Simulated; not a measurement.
# PdI2Pt2Cl4, r2SCAN: a self-consistent calculation at fixed positions

Program: an electronic-structure code (development build), plane waves with its own PAW datasets. The cell is a known structure type with other elements put in, at an estimated volume. It was generated, and needn't be a real material.

## Input

Lengths are in Å, energies in eV and positions fractional. Keys for the starting density, mixing and convergence are left out.

```yaml
crystal:
  lattice:
    - [-3.813296, 3.813296, 4.080868]
    - [3.813296, -3.813296, 4.080868]
    - [3.813296, 3.813296, -4.080868]
  atoms:
    - { symbol: Pd, position: [0.0, 0.0, 0.0] }
    - { symbol: I, position: [0.34815, 0.34815, 0.0] }
    - { symbol: I, position: [0.65185, 0.65185, 0.0] }
    - { symbol: Pt, position: [0.75, 0.25, 0.5] }
    - { symbol: Pt, position: [0.25, 0.75, 0.5] }
    - { symbol: Cl, position: [0.20356, 0.20356, 0.40712] }
    - { symbol: Cl, position: [0.20356, 0.79644, 0.0] }
    - { symbol: Cl, position: [0.79644, 0.79644, 0.59288] }
    - { symbol: Cl, position: [0.79644, 0.20356, 0.0] }
kpoints:
  mp_grid: { grid: [3, 3, 4], shift: [0.0, 0.0, 0.5] }
magnetization:
  spin_polarized: false
scf:
  occupations: { method: fermi_dirac }
  lower_state_search: "off"
hamiltonian:
  pseudopotentials: { kind: paw }
  xc: r2scan
basis:
  ecutwfc: 500
```

## Result

- Free energy: -51443.0907 eV per cell, -5715.8990 eV per atom (its zero depends on the PAW datasets)
- Energy extrapolated to zero smearing: -51442.8501 eV per cell
- Valence electrons: 116
- k-points at the start of the run: 12
- Spin: not polarised

Electrons near each atom are the smooth valence density's integral over a sphere (radii in Å: Pd 1.40, I 1.40, Pt 1.40, Cl 1.28). The spheres may overlap, only waves up to 11 Å⁻¹ are summed, and the values aren't ionic charges.

| Atom | Electrons |
|---|---|
| Pd 1 | 17.89 |
| I 2 | 15.15 |
| I 3 | 15.15 |
| Pt 4 | 16.41 |
| Pt 5 | 16.41 |
| Cl 6 | 6.25 |
| Cl 7 | 6.25 |
| Cl 8 | 6.25 |
| Cl 9 | 6.25 |

Long-wave Fourier components of the smooth valence density, as its integral over the cell times exp(-iG·r), in electrons:

| h k l | d, Å | Re | Im |
|---|---|---|---|
| 0 1 0 | 5.572 | 5.69 | 0.00 |
| 0 1 -1 | 5.572 | 5.69 | 0.00 |
| 1 0 0 | 5.572 | 5.69 | 0.00 |
| 1 0 -1 | 5.572 | 5.69 | 0.00 |
| 0 0 1 | 5.393 | 15.1 | 0.00 |
| 1 -1 0 | 5.393 | 15.1 | 0.00 |
| 1 1 -1 | 4.081 | -2.24 | 0.00 |
| 1 -1 1 | 3.813 | 48.0 | 0.00 |
| 1 -1 -1 | 3.813 | 48.0 | 0.00 |
| 0 2 -1 | 3.254 | 29.6 | 0.00 |
| 1 1 0 | 3.254 | 29.6 | 0.00 |
| 1 1 -2 | 3.254 | 29.6 | 0.00 |
| 2 0 -1 | 3.254 | 29.6 | 0.00 |
| 0 1 1 | 3.147 | -3.71 | 0.00 |

This state isn't known to be the ground state.
